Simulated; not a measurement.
# Y2Al3B2, r2SCAN: a self-consistent calculation at fixed positions

Program: an electronic-structure code (development build), plane waves with its own PAW datasets. The cell is a known structure type with other elements put in, then strained and with its atoms displaced. It was generated, and needn't be a real material.

## Input

Lengths are in Å, energies in eV and positions fractional. Keys for the starting density, mixing and convergence are left out.

```yaml
crystal:
  lattice:
    - [0.003249, 3.864237, 0.032363]
    - [5.110721, -1.928005, -0.09399]
    - [1.40275, -0.050978, -6.418361]
  atoms:
    - { symbol: "Y", position: [0.611477, 0.227123, 0.680273] }
    - { symbol: "Y", position: [0.359329, 0.775062, 0.325824] }
    - { symbol: Al, position: [0.290196, 0.629665, 0.851025] }
    - { symbol: Al, position: [0.67544, 0.370538, 0.155944] }
    - { symbol: Al, position: [0.969275, 0.97792, 0.01904] }
    - { symbol: B, position: [0.086846, 0.183813, 0.367954] }
    - { symbol: B, position: [0.910872, 0.808544, 0.622048] }
kpoints:
  mp_grid: { grid: [5, 4, 3], shift: [0.5, 0.5, 0.0] }
magnetization:
  spin_polarized: false
scf:
  occupations: { method: fermi_dirac }
  lower_state_search: "off"
hamiltonian:
  pseudopotentials: { kind: paw }
  xc: r2scan
basis:
  ecutwfc: 500
```

## Result

- Free energy: -9654.9205 eV per cell, -1379.2744 eV per atom (its zero depends on the PAW datasets)
- Energy extrapolated to zero smearing: -9654.8647 eV per cell
- Valence electrons: 37
- k-points at the start of the run: 30
- Spin: not polarised

Electrons near each atom are the smooth valence density's integral over a sphere (radii in Å: Y 1.40, Al 1.40, B 1.15). The spheres may overlap, only waves up to 11 Å⁻¹ are summed, and the values aren't ionic charges.

| Atom | Electrons |
|---|---|
| Y 1 | 8.87 |
| Y 2 | 8.96 |
| Al 3 | 2.02 |
| Al 4 | 2.03 |
| Al 5 | 2.06 |
| B 6 | 2.46 |
| B 7 | 2.45 |

Long-wave Fourier components of the smooth valence density, as its integral over the cell times exp(-iG·r), in electrons:

| h k l | d, Å | Re | Im |
|---|---|---|---|
| 0 0 1 | 6.396 | -7.02 | -0.28 |
| 0 1 0 | 4.978 | 3.56 | 0.29 |
| 0 1 1 | 4.452 | 6.99 | -0.47 |
| 1 0 0 | 3.608 | -5.57 | -0.70 |
| 1 -1 0 | 3.596 | -7.21 | -1.10 |
| 0 1 -1 | 3.554 | -9.30 | 0.08 |
| 1 -1 -1 | 3.274 | -3.69 | 0.14 |
| 1 0 1 | 3.237 | -5.32 | -0.25 |
| 0 0 2 | 3.198 | -6.78 | 0.14 |
| 1 0 -1 | 3.056 | 8.93 | 1.17 |
| 0 1 2 | 3.023 | -6.59 | 0.60 |
| 1 -1 1 | 3.011 | 8.35 | 0.61 |
| 1 1 0 | 2.524 | 4.92 | 0.46 |
| 0 2 1 | 2.522 | 6.13 | -0.12 |

This state isn't known to be the ground state.
